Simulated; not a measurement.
# Zr4Si8, a composed functional: a self-consistent calculation at fixed positions

Program: an electronic-structure code (development build), plane waves with its own PAW datasets. The cell is a slab in vacuum. It was generated, and needn't be a real material.

## Input

Lengths are in Å, energies in eV and positions fractional. Keys for the starting density, mixing and convergence are left out.

```yaml
crystal:
  lattice:
    - [8.792241, 0.0, 0.0]
    - [0.045603, -3.501972, 0.0]
    - [0.0, 0.0, 14.47939]
  atoms:
    - { symbol: Zr, position: [0.174006, 0.248842, 0.20061] }
    - { symbol: Zr, position: [0.710464, 0.801473, 0.160585] }
    - { symbol: Zr, position: [0.39113, 0.173332, 0.398672] }
    - { symbol: Zr, position: [0.895459, 0.800909, 0.391171] }
    - { symbol: Si, position: [0.632102, 0.246226, 0.03928] }
    - { symbol: Si, position: [0.223413, 0.66977, 0.341518] }
    - { symbol: Si, position: [0.887475, 0.152692, 0.23439] }
    - { symbol: Si, position: [0.365146, 0.709634, 0.137256] }
    - { symbol: Si, position: [0.041386, 0.238295, 0.010151] }
    - { symbol: Si, position: [0.549443, 0.717495, 0.333858] }
    - { symbol: Si, position: [0.466428, 0.181614, 0.243894] }
    - { symbol: Si, position: [0.948506, 0.73086, 0.099153] }
kpoints:
  mp_grid: { grid: [2, 5, 1], shift: [0.0, 0.0, 0.0] }
magnetization:
  spin_polarized: false
scf:
  occupations: { method: gaussian, width: 0.2379 }
  lower_state_search: "off"
hamiltonian:
  pseudopotentials: { kind: paw }
  xc: { exchange: r2scan, correlation: pbesol }
basis:
  ecutwfc: 500
```

## Result

- Free energy: -21928.1185 eV per cell, -1827.3432 eV per atom (its zero depends on the PAW datasets)
- Energy extrapolated to zero smearing: -21928.0174 eV per cell
- Valence electrons: 80
- k-points at the start of the run: 6
- Spin: not polarised

Electrons near each atom are the smooth valence density's integral over a sphere (radii in Å: Zr 1.40, Si 1.40). The spheres may overlap, only waves up to 11 Å⁻¹ are summed, and the values aren't ionic charges.

| Atom | Electrons |
|---|---|
| Zr 1 | 10.30 |
| Zr 2 | 10.66 |
| Zr 3 | 10.70 |
| Zr 4 | 9.79 |
| Si 5 | 3.02 |
| Si 6 | 3.71 |
| Si 7 | 3.81 |
| Si 8 | 3.38 |
| Si 9 | 3.16 |
| Si 10 | 3.93 |
| Si 11 | 4.09 |
| Si 12 | 3.86 |

Long-wave Fourier components of the smooth valence density, as its integral over the cell times exp(-iG·r), in electrons:

| h k l | d, Å | Re | Im |
|---|---|---|---|
| 0 0 1 | 14.479 | 1.14 | -55.3 |
| 1 0 0 | 8.791 | 1.03 | -0.07 |
| 1 0 1 | 7.515 | 2.44 | 5.59 |
| 1 0 -1 | 7.515 | 5.08 | 4.80 |
| 0 0 2 | 7.240 | -10.9 | 1.65 |
| 1 0 2 | 5.589 | 6.16 | 0.93 |
| 1 0 -2 | 5.589 | -4.71 | 5.98 |
| 0 0 3 | 4.827 | -3.25 | -13.3 |
| 2 0 0 | 4.396 | -3.32 | 6.60 |
| 1 0 3 | 4.231 | 3.58 | 0.02 |
| 1 0 -3 | 4.231 | -4.93 | -3.39 |
| 2 0 1 | 4.206 | -1.71 | -10.1 |
| 2 0 -1 | 4.206 | -8.22 | -21.1 |
| 2 0 2 | 3.757 | -9.94 | 15.8 |

This state isn't known to be the ground state.
